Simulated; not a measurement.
# In2Rb4Au7, r2SCAN: a self-consistent calculation at fixed positions

Program: an electronic-structure code (development build), plane waves with its own PAW datasets. The cell is a known structure type with other elements put in, at an estimated volume, with no exact symmetry. It was generated, and needn't be a real material.

## Input

Lengths are in Å, energies in eV and positions fractional. Keys for the starting density, mixing and convergence are left out.

```yaml
crystal:
  lattice:
    - [6.69528652, 0.01586215, -0.05147557]
    - [-3.33390596, 5.66655119, 0.04134525]
    - [-3.41645663, 1.90925719, 9.31774999]
  atoms:
    - { symbol: In, position: [0.404277, 0.573043, 0.317966] }
    - { symbol: In, position: [0.529747, 0.409143, 0.648464] }
    - { symbol: Rb, position: [0.8394, 0.237624, 0.457982] }
    - { symbol: Rb, position: [0.195548, 0.847167, 0.544388] }
    - { symbol: Au, position: [0.996568, 0.021187, 0.99945] }
    - { symbol: Au, position: [0.840299, 0.243704, 0.779819] }
    - { symbol: Au, position: [0.78774, 0.825952, 0.792861] }
    - { symbol: Au, position: [0.226172, 0.239594, 0.771914] }
    - { symbol: Au, position: [0.166119, 0.776437, 0.220103] }
    - { symbol: Au, position: [0.793254, 0.764242, 0.226227] }
    - { symbol: Au, position: [0.23808, 0.163471, 0.234821] }
    - { symbol: Rb, position: [0.67093, 0.29263, 0.039577] }
    - { symbol: Rb, position: [0.335043, 0.67598, 0.941903] }
kpoints:
  mp_grid: { grid: [3, 3, 2], shift: [0.0, 0.5, 0.5] }
magnetization:
  spin_polarized: false
scf:
  occupations: { method: fermi_dirac }
  lower_state_search: "off"
hamiltonian:
  pseudopotentials: { kind: paw }
  xc: r2scan
basis:
  ecutwfc: 500
```

## Result

- Free energy: -116480.6541 eV per cell, -8960.0503 eV per atom (its zero depends on the PAW datasets)
- Energy extrapolated to zero smearing: -116480.6042 eV per cell
- Valence electrons: 195
- k-points at the start of the run: 9
- Spin: not polarised

Electrons near each atom are the smooth valence density's integral over a sphere (radii in Å: In 1.40, Rb 1.40, Au 1.40). The spheres may overlap, only waves up to 11 Å⁻¹ are summed, and the values aren't ionic charges.

| Atom | Electrons |
|---|---|
| In 1 | 11.78 |
| In 2 | 11.74 |
| Rb 3 | 7.48 |
| Rb 4 | 7.49 |
| Au 5 | 18.34 |
| Au 6 | 18.18 |
| Au 7 | 18.04 |
| Au 8 | 18.11 |
| Au 9 | 18.37 |
| Au 10 | 18.06 |
| Au 11 | 18.15 |
| Rb 12 | 7.49 |
| Rb 13 | 7.49 |

Long-wave Fourier components of the smooth valence density, as its integral over the cell times exp(-iG·r), in electrons:

| h k l | d, Å | Re | Im |
|---|---|---|---|
| 0 0 1 | 9.286 | 23.9 | -0.74 |
| 1 -1 -1 | 5.653 | 36.5 | 3.16 |
| 1 0 0 | 5.646 | 24.8 | -5.44 |
| 0 1 0 | 5.554 | 18.6 | -4.63 |
| 1 0 -1 | 5.358 | 47.0 | 5.29 |
| 1 -1 0 | 5.288 | 47.7 | -2.13 |
| 0 1 1 | 5.265 | 58.0 | 0.78 |
| 0 0 2 | 4.643 | -60.3 | 3.72 |
| 1 -1 -2 | 4.472 | -2.25 | 3.05 |
| 1 0 1 | 4.424 | -7.41 | 4.95 |
| 0 1 -1 | 4.387 | -16.1 | 3.91 |
| 1 0 -2 | 4.032 | 3.11 | 2.30 |
| 0 1 2 | 3.987 | 5.17 | -3.66 |
| 1 -1 1 | 3.970 | -4.81 | 6.02 |

This state isn't known to be the ground state.
